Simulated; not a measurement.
# Dy2P4O12H4, a composed functional: a self-consistent calculation at fixed positions

Program: an electronic-structure code (development build), plane waves with its own PAW datasets. The cell is disordered. It was generated, and needn't be a real material.

## Input

Lengths are in Å, energies in eV and positions fractional. Keys for the starting density, mixing and convergence are left out.

```yaml
crystal:
  lattice:
    - [7.129982, -0.858237, 0.380347]
    - [-0.241911, 7.094773, -1.846991]
    - [0.84159, 0.268451, 6.067676]
  atoms:
    - { symbol: Dy, position: [0.725076, 0.663831, 0.834931], spin: 5.0 }
    - { symbol: Dy, position: [0.386934, 0.692274, 0.416175], spin: 5.0 }
    - { symbol: P, position: [0.93945, 0.394062, 0.045566] }
    - { symbol: P, position: [0.469294, 0.101393, 0.888425] }
    - { symbol: P, position: [0.099942, 0.116638, 0.116122] }
    - { symbol: P, position: [0.173197, 0.06667, 0.667521] }
    - { symbol: O, position: [0.33071, 0.044441, 0.29245] }
    - { symbol: O, position: [0.38831, 0.360996, 0.635939] }
    - { symbol: O, position: [0.796125, 0.07887, 0.000852] }
    - { symbol: O, position: [0.125423, 0.601845, 0.824886] }
    - { symbol: O, position: [0.291967, 0.471518, 0.969315] }
    - { symbol: O, position: [0.706583, 0.447909, 0.367897] }
    - { symbol: O, position: [0.924082, 0.257102, 0.550246] }
    - { symbol: O, position: [0.818159, 0.933845, 0.254232] }
    - { symbol: O, position: [0.471496, 0.298182, 0.245695] }
    - { symbol: O, position: [0.985929, 0.502942, 0.424632] }
    - { symbol: O, position: [0.337592, 0.79562, 0.94687] }
    - { symbol: O, position: [0.629288, 0.225007, 0.566412] }
    - { symbol: H, position: [0.962353, 0.939628, 0.467004] }
    - { symbol: H, position: [0.136474, 0.353059, 0.744381] }
    - { symbol: H, position: [0.517337, 0.929563, 0.107518] }
    - { symbol: H, position: [0.757511, 0.12783, 0.737141] }
kpoints:
  mp_grid: { grid: [3, 3, 3], shift: [0.0, 0.0, 0.0] }
magnetization:
  spin_polarized: true
scf:
  occupations: { method: methfessel_paxton, width: 0.015 }
hamiltonian:
  pseudopotentials: { kind: paw }
  xc: { exchange: r2scan, correlation: pbe }
basis:
  ecutwfc: 500
```

## Result

- Free energy: -31106.6763 eV per cell, -1413.9398 eV per atom (its zero depends on the PAW datasets)
- Energy extrapolated to zero smearing: -31106.6764 eV per cell
- Valence electrons: 136
- k-points at the start of the run: 14
- Spin: collinear
- Total spin moment of the cell: about 12.0 μB

Electrons near each atom are the smooth valence density's integral over a sphere (radii in Å: Dy 1.40, P 1.39, O 0.95, H 0.66). The spheres may overlap, only waves up to 11 Å⁻¹ are summed, and the values aren't ionic charges. The spin moments are the program's own, from other spheres that don't overlap.

| Atom | Electrons | Spin moment, μB |
|---|---|---|
| Dy 1 | 17.45 | 4.48 |
| Dy 2 | 17.44 | 4.49 |
| P 3 | 3.82 | 0.01 |
| P 4 | 3.89 | -0.09 |
| P 5 | 3.82 | 0.09 |
| P 6 | 3.99 | 0.00 |
| O 7 | 5.37 | 0.48 |
| O 8 | 5.29 | 1.04 |
| O 9 | 5.37 | -0.26 |
| O 10 | 5.36 | 0.55 |
| O 11 | 5.31 | 1.04 |
| O 12 | 5.30 | -0.21 |
| O 13 | 5.24 | -0.87 |
| O 14 | 5.32 | -0.33 |
| O 15 | 5.25 | 1.00 |
| O 16 | 5.31 | -0.79 |
| O 17 | 5.33 | 0.26 |
| O 18 | 5.24 | 0.72 |
| H 19 | 0.45 | 0.07 |
| H 20 | 0.42 | -0.01 |
| H 21 | 0.45 | -0.02 |
| H 22 | 0.41 | 0.02 |

Long-wave Fourier components of the smooth valence density, as its integral over the cell times exp(-iG·r), in electrons:

| h k l | d, Å | Re | Im |
|---|---|---|---|
| 0 1 0 | 7.111 | -15.6 | 4.91 |
| 1 0 0 | 7.012 | -14.4 | 0.50 |
| 0 0 1 | 5.921 | -4.45 | 1.87 |
| 1 -1 0 | 5.346 | -1.88 | 8.23 |
| 0 1 -1 | 5.038 | 13.5 | 16.9 |
| 1 0 1 | 4.914 | -0.27 | 9.92 |
| 1 1 0 | 4.702 | 5.17 | -7.13 |
| 1 -1 1 | 4.604 | 12.8 | 8.10 |
| 1 0 -1 | 4.214 | 13.0 | -0.26 |
| 0 1 1 | 4.181 | 2.24 | -3.23 |
| 1 1 -1 | 3.719 | -13.3 | 18.8 |
| 1 1 1 | 3.646 | -15.2 | -4.01 |
| 0 2 0 | 3.555 | -6.79 | -18.6 |
| 1 -1 -1 | 3.539 | 7.15 | -5.54 |

This state isn't known to be the ground state. An open f shell has many self-consistent states, and a run often ends in a higher one.
